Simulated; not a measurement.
# Ga2Rh2K2, r2SCAN: a self-consistent calculation at fixed positions

Program: an electronic-structure code (development build), plane waves with its own PAW datasets. The cell is disordered. It was generated, and needn't be a real material.

## Input

Lengths are in Å, energies in eV and positions fractional. Keys for the starting density, mixing and convergence are left out.

```yaml
crystal:
  lattice:
    - [5.517558, 0.071331, -1.099888]
    - [-0.057744, 5.142763, 1.136626]
    - [-0.617919, -0.440897, 5.354676]
  atoms:
    - { symbol: Ga, position: [0.128228, 0.982633, 0.772436] }
    - { symbol: Ga, position: [0.400877, 0.860208, 0.232688] }
    - { symbol: Rh, position: [0.726155, 0.912683, 0.953978] }
    - { symbol: Rh, position: [0.669657, 0.261561, 0.267697] }
    - { symbol: K, position: [0.076986, 0.435015, 0.03452] }
    - { symbol: K, position: [0.461357, 0.436722, 0.668796] }
kpoints:
  mp_grid: { grid: [4, 4, 4], shift: [0.5, 0.0, 0.0] }
magnetization:
  spin_polarized: false
scf:
  occupations: { method: fermi_dirac }
  lower_state_search: "off"
hamiltonian:
  pseudopotentials: { kind: paw }
  xc: r2scan
basis:
  ecutwfc: 500
```

## Result

- Free energy: -23491.9171 eV per cell, -3915.3195 eV per atom (its zero depends on the PAW datasets)
- Energy extrapolated to zero smearing: -23491.8339 eV per cell
- Valence electrons: 78
- k-points at the start of the run: 32
- Spin: not polarised

Electrons near each atom are the smooth valence density's integral over a sphere (radii in Å: Ga 1.40, Rh 1.40, K 1.40). The spheres may overlap, only waves up to 11 Å⁻¹ are summed, and the values aren't ionic charges.

| Atom | Electrons |
|---|---|
| Ga 1 | 11.83 |
| Ga 2 | 11.97 |
| Rh 3 | 16.00 |
| Rh 4 | 16.04 |
| K 5 | 7.95 |
| K 6 | 7.95 |

Long-wave Fourier components of the smooth valence density, as its integral over the cell times exp(-iG·r), in electrons:

| h k l | d, Å | Re | Im |
|---|---|---|---|
| 1 0 0 | 5.356 | -11.3 | 7.46 |
| 0 1 0 | 5.219 | 16.8 | -2.56 |
| 0 0 1 | 5.105 | 18.5 | -5.77 |
| 1 0 -1 | 4.428 | -2.49 | -7.55 |
| 0 1 1 | 3.910 | 3.65 | 11.6 |
| 1 1 0 | 3.740 | 9.29 | 2.43 |
| 1 -1 0 | 3.736 | -7.11 | 2.96 |
| 1 -1 -1 | 3.579 | -2.93 | -17.2 |
| 0 1 -1 | 3.434 | 15.0 | 3.32 |
| 1 0 1 | 3.236 | 14.7 | 19.8 |
| 1 1 -1 | 3.205 | -10.7 | 4.44 |
| 1 1 1 | 2.858 | -16.4 | 4.75 |
| 2 0 -1 | 2.739 | -14.0 | -9.46 |
| 2 0 0 | 2.678 | -5.34 | -12.9 |

This state isn't known to be the ground state.
